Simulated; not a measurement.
# Fe2Rb2S4, r2SCAN: a self-consistent calculation at fixed positions

Program: an electronic-structure code (development build), plane waves with its own PAW datasets. The cell matches entry 1008341 of the Crystallography Open Database, at 0.966 times its volume per atom.

## Input

Lengths are in Å, energies in eV and positions fractional. Keys for the starting density, mixing and convergence are left out.

```yaml
crystal:
  lattice:
    - [3.58044089, 5.81271854, 0.0]
    - [3.58044089, -5.81271854, 0.0]
    - [2.01975414, 0.0, -4.99906643]
  atoms:
    - { symbol: Fe, position: [0.0, 0.0, 0.75] }
    - { symbol: Fe, position: [0.0, 0.0, 0.25] }
    - { symbol: Rb, position: [0.355, 0.645, 0.75] }
    - { symbol: Rb, position: [0.645, 0.355, 0.25] }
    - { symbol: S, position: [0.312, 0.106, 0.9] }
    - { symbol: S, position: [0.894, 0.688, 0.6] }
    - { symbol: S, position: [0.688, 0.894, 0.1] }
    - { symbol: S, position: [0.106, 0.312, 0.4] }
kpoints:
  mp_grid: { grid: [3, 3, 4], shift: [0.5, 0.5, 0.0] }
magnetization:
  spin_polarized: true
scf:
  occupations: { method: fermi_dirac }
hamiltonian:
  pseudopotentials: { kind: paw }
  xc: r2scan
basis:
  ecutwfc: 500
```

## Result

- Free energy: -19159.2869 eV per cell, -2394.9109 eV per atom (its zero depends on the PAW datasets)
- Energy extrapolated to zero smearing: -19159.2862 eV per cell
- Valence electrons: 74
- k-points at the start of the run: 19 (the crystal's symmetry wasn't imposed)
- Spin: collinear
- Total spin moment of the cell: about 0.0 μB

Electrons near each atom are the smooth valence density's integral over a sphere (radii in Å: Fe 1.40, Rb 1.40, S 1.32). The spheres may overlap, only waves up to 11 Å⁻¹ are summed, and the values aren't ionic charges. The spin moments are the program's own, from other spheres that don't overlap.

| Atom | Electrons | Spin moment, μB |
|---|---|---|
| Fe 1 | 15.69 | -3.33 |
| Fe 2 | 15.69 | 3.33 |
| Rb 3 | 7.47 | 0.00 |
| Rb 4 | 7.47 | 0.00 |
| S 5 | 5.38 | 0.00 |
| S 6 | 5.38 | 0.00 |
| S 7 | 5.38 | 0.00 |
| S 8 | 5.38 | 0.00 |

Long-wave Fourier components of the smooth valence density, as its integral over the cell times exp(-iG·r), in electrons:

| h k l | d, Å | Re | Im |
|---|---|---|---|
| 1 -1 0 | 5.813 | 30.5 | 0.00 |
| 0 1 0 | 5.765 | 24.0 | 0.00 |
| 1 0 0 | 5.765 | 24.0 | 0.00 |
| 0 1 1 | 4.587 | -3.08 | 0.00 |
| 1 0 1 | 4.587 | 3.08 | 0.00 |
| 1 -1 1 | 3.790 | -2.08 | 0.00 |
| 1 -1 -1 | 3.790 | 2.08 | 0.00 |
| 1 -2 0 | 3.347 | 31.3 | 0.00 |
| 2 -1 0 | 3.347 | 31.3 | 0.00 |
| 1 1 0 | 3.320 | 22.5 | 0.00 |
| 0 1 -1 | 3.285 | 14.3 | 0.00 |
| 1 0 -1 | 3.285 | -14.3 | 0.00 |
| 1 -2 -1 | 3.061 | 3.02 | 0.00 |
| 2 -1 1 | 3.061 | -3.02 | 0.00 |

This state isn't known to be the ground state.
